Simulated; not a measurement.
# Tl2K2O2, PBE: a self-consistent calculation at fixed positions

Program: an electronic-structure code (development build), plane waves with its own PAW datasets. The cell matches entry 1528008 of the Crystallography Open Database, at 1.000 times its volume per atom.

## Input

Lengths are in Å, energies in eV and positions fractional. Keys for the starting density, mixing and convergence are left out.

```yaml
crystal:
  lattice:
    - [0.0, 3.621539, 0.0]
    - [6.435959, -1.81077, 0.0]
    - [1.785586, 0.0, -6.028038]
  atoms:
    - { symbol: Tl, position: [0.362, 0.724, 0.851] }
    - { symbol: Tl, position: [0.638, 0.276, 0.149] }
    - { symbol: K, position: [0.128, 0.256, 0.654] }
    - { symbol: K, position: [0.872, 0.744, 0.346] }
    - { symbol: O, position: [0.748, 0.496, 0.76] }
    - { symbol: O, position: [0.252, 0.504, 0.24] }
kpoints:
  mp_grid: { grid: [5, 3, 3], shift: [0.5, 0.0, 0.0] }
magnetization:
  spin_polarized: false
scf:
  occupations: { method: fermi_dirac }
  lower_state_search: "off"
hamiltonian:
  pseudopotentials: { kind: paw }
  xc: pbe
basis:
  ecutwfc: 420
```

## Result

- Free energy: -27099.4171 eV per cell, -4516.5695 eV per atom (its zero depends on the PAW datasets)
- Energy extrapolated to zero smearing: -27099.4170 eV per cell
- Valence electrons: 56
- k-points at the start of the run: 23
- Spin: not polarised

Electrons near each atom are the smooth valence density's integral over a sphere (radii in Å: Tl 1.40, K 1.40, O 0.95). The spheres may overlap, only waves up to 11 Å⁻¹ are summed, and the values aren't ionic charges.

| Atom | Electrons |
|---|---|
| Tl 1 | 11.24 |
| Tl 2 | 11.24 |
| K 3 | 7.90 |
| K 4 | 7.90 |
| O 5 | 5.53 |
| O 6 | 5.53 |

Long-wave Fourier components of the smooth valence density, as its integral over the cell times exp(-iG·r), in electrons:

| h k l | d, Å | Re | Im |
|---|---|---|---|
| 0 1 0 | 6.171 | -15.6 | 0.00 |
| 0 0 1 | 6.028 | 5.05 | 0.00 |
| 0 1 1 | 5.096 | -6.56 | 0.00 |
| 0 1 -1 | 3.805 | 1.56 | 0.00 |
| 1 0 0 | 3.475 | -2.65 | 0.00 |
| 1 -1 0 | 3.475 | -2.65 | 0.00 |
| 0 2 1 | 3.131 | 0.69 | 0.00 |
| 1 -1 -1 | 3.120 | -3.98 | 0.00 |
| 1 0 1 | 3.120 | -3.98 | 0.00 |
| 0 2 0 | 3.086 | -14.6 | 0.00 |
| 0 1 2 | 3.074 | -13.1 | 0.00 |
| 0 0 2 | 3.014 | -17.1 | 0.00 |
| 1 0 -1 | 2.912 | -14.2 | 0.00 |
| 1 -1 1 | 2.912 | -14.2 | 0.00 |

This state isn't known to be the ground state.
